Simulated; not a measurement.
# Mn2Cu2As2, a composed functional: a self-consistent calculation at fixed positions

Program: an electronic-structure code (development build), plane waves with its own PAW datasets. The cell is a known structure type with other elements put in, at an estimated volume. It was generated, and needn't be a real material.

## Input

Lengths are in Å, energies in eV and positions fractional. Keys for the starting density, mixing and convergence are left out.

```yaml
crystal:
  lattice:
    - [3.626981, 0.0, 0.0]
    - [0.0, 3.626981, 0.0]
    - [0.0, 0.0, 6.268115]
  atoms:
    - { symbol: Mn, position: [0.0, 0.0, 0.0], spin: 4.5 }
    - { symbol: Mn, position: [0.5, 0.5, 0.0], spin: 4.5 }
    - { symbol: Cu, position: [0.0, 0.5, 0.75], spin: 1.0 }
    - { symbol: Cu, position: [0.5, 0.0, 0.25], spin: 1.0 }
    - { symbol: As, position: [0.0, 0.5, 0.357] }
    - { symbol: As, position: [0.5, 0.0, 0.643] }
kpoints:
  mp_grid: { grid: [3, 3, 2], shift: [0, 0, 0] }
magnetization:
  spin_polarized: true
scf:
  occupations: { method: fermi_dirac }
hamiltonian:
  pseudopotentials: { kind: paw }
  xc:
    exchange: pbe
    correlation: pbe
    exx: { coeff: 0.15, omega: 0.146 }
basis:
  ecutwfc: 420
```

## Result

The hybrid ran on the mesh above. Its free energy and density were then corrected to a 5×5×3 mesh, by adding the change that a PBE run showed between the two meshes.

- Free energy: -30757.4690 eV per cell, -5126.2448 eV per atom (its zero depends on the PAW datasets)
- Valence electrons: 98
- k-points at the start of the run: 6
- Spin: collinear
- Total spin moment of the cell: about 8.0 μB

Electrons near each atom are the smooth valence density's integral over a sphere (radii in Å: Mn 1.40, Cu 1.40, As 1.40). The spheres may overlap, only waves up to 11 Å⁻¹ are summed, and the values aren't ionic charges. The spin moments are the program's own, from other spheres that don't overlap.

| Atom | Electrons | Spin moment, μB |
|---|---|---|
| Mn 1 | 14.64 | 3.70 |
| Mn 2 | 14.64 | 3.70 |
| Cu 3 | 19.08 | 0.12 |
| Cu 4 | 19.08 | 0.12 |
| As 5 | 14.07 | -0.05 |
| As 6 | 14.07 | -0.05 |

Long-wave Fourier components of the smooth valence density, as its integral over the cell times exp(-iG·r), in electrons:

| h k l | d, Å | Re | Im |
|---|---|---|---|
| 0 0 1 | 6.268 | 10.4 | 0.00 |
| 0 1 1 | 3.139 | 0.00 | -13.6 |
| 0 1 -1 | 3.139 | 0.00 | 13.6 |
| 1 0 1 | 3.139 | 0.00 | 13.6 |
| 1 0 -1 | 3.139 | 0.00 | -13.6 |
| 0 0 2 | 3.134 | -13.1 | 0.00 |
| 1 1 0 | 2.565 | -26.2 | 0.00 |
| 1 -1 0 | 2.565 | -26.2 | 0.00 |
| 1 1 1 | 2.374 | 27.9 | 0.00 |
| 1 1 -1 | 2.374 | 27.9 | 0.00 |
| 1 -1 1 | 2.374 | 27.9 | 0.00 |
| 1 -1 -1 | 2.374 | 27.9 | 0.00 |
| 0 1 2 | 2.371 | 0.00 | -16.4 |
| 0 1 -2 | 2.371 | 0.00 | 16.4 |

This state isn't known to be the ground state.
